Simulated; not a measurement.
# Li2SBr6, Hartree-Fock: a self-consistent calculation at fixed positions

Program: an electronic-structure code (development build), plane waves with its own PAW datasets. The cell is a known structure type with other elements put in, at an estimated volume. It was generated, and needn't be a real material.

## Input

Lengths are in Å, energies in eV and positions fractional. Keys for the starting density, mixing and convergence are left out.

```yaml
crystal:
  lattice:
    - [0.0, 4.889846, 4.889846]
    - [4.889846, 0.0, 4.889846]
    - [4.889846, 4.889846, 0.0]
  atoms:
    - { symbol: Li, position: [0.25, 0.25, 0.25] }
    - { symbol: Li, position: [0.75, 0.75, 0.75] }
    - { symbol: S, position: [0.0, 0.0, 0.0] }
    - { symbol: Br, position: [0.755, 0.245, 0.245] }
    - { symbol: Br, position: [0.245, 0.755, 0.245] }
    - { symbol: Br, position: [0.245, 0.755, 0.755] }
    - { symbol: Br, position: [0.755, 0.245, 0.755] }
    - { symbol: Br, position: [0.245, 0.245, 0.755] }
    - { symbol: Br, position: [0.755, 0.755, 0.245] }
kpoints:
  mp_grid: { grid: [2, 2, 2], shift: [0, 0, 0] }
magnetization:
  spin_polarized: false
scf:
  occupations: { method: fermi_dirac }
hamiltonian:
  pseudopotentials: { kind: paw }
  xc: hf
basis:
  ecutwfc: 420
```

## Result

The hybrid ran on the mesh above. Its free energy and density were then corrected to a 3×3×3 mesh, by adding the change that a PBE run showed between the two meshes.

- Free energy: -17757.8975 eV per cell, -1973.0997 eV per atom (its zero depends on the PAW datasets)
- Valence electrons: 54
- k-points at the start of the run: 3
- Spin: not polarised

Electrons near each atom are the smooth valence density's integral over a sphere (radii in Å: Li 1.40, S 1.32, Br 1.40). The spheres may overlap, only waves up to 11 Å⁻¹ are summed, and the values aren't ionic charges.

| Atom | Electrons |
|---|---|
| Li 1 | 2.07 |
| Li 2 | 2.07 |
| S 3 | 5.16 |
| Br 4 | 6.15 |
| Br 5 | 6.15 |
| Br 6 | 6.15 |
| Br 7 | 6.15 |
| Br 8 | 6.15 |
| Br 9 | 6.15 |

Long-wave Fourier components of the smooth valence density, as its integral over the cell times exp(-iG·r), in electrons:

| h k l | d, Å | Re | Im |
|---|---|---|---|
| 0 0 1 | 5.646 | 5.49 | 0.00 |
| 0 1 0 | 5.646 | 5.49 | 0.00 |
| 1 0 0 | 5.646 | 5.49 | 0.00 |
| 1 1 1 | 5.646 | 5.49 | 0.00 |
| 0 1 1 | 4.890 | 9.85 | 0.00 |
| 1 0 1 | 4.890 | 9.85 | 0.00 |
| 1 1 0 | 4.890 | 9.85 | 0.00 |
| 1 2 1 | 3.458 | -0.95 | 0.00 |
| 2 1 1 | 3.458 | -0.95 | 0.00 |
| 0 1 -1 | 3.458 | -0.95 | 0.00 |
| 1 0 -1 | 3.458 | -0.95 | 0.00 |
| 1 1 2 | 3.458 | -0.95 | 0.00 |
| 1 -1 0 | 3.458 | -0.95 | 0.00 |
| 0 1 2 | 2.949 | 2.09 | 0.00 |

This state isn't known to be the ground state.
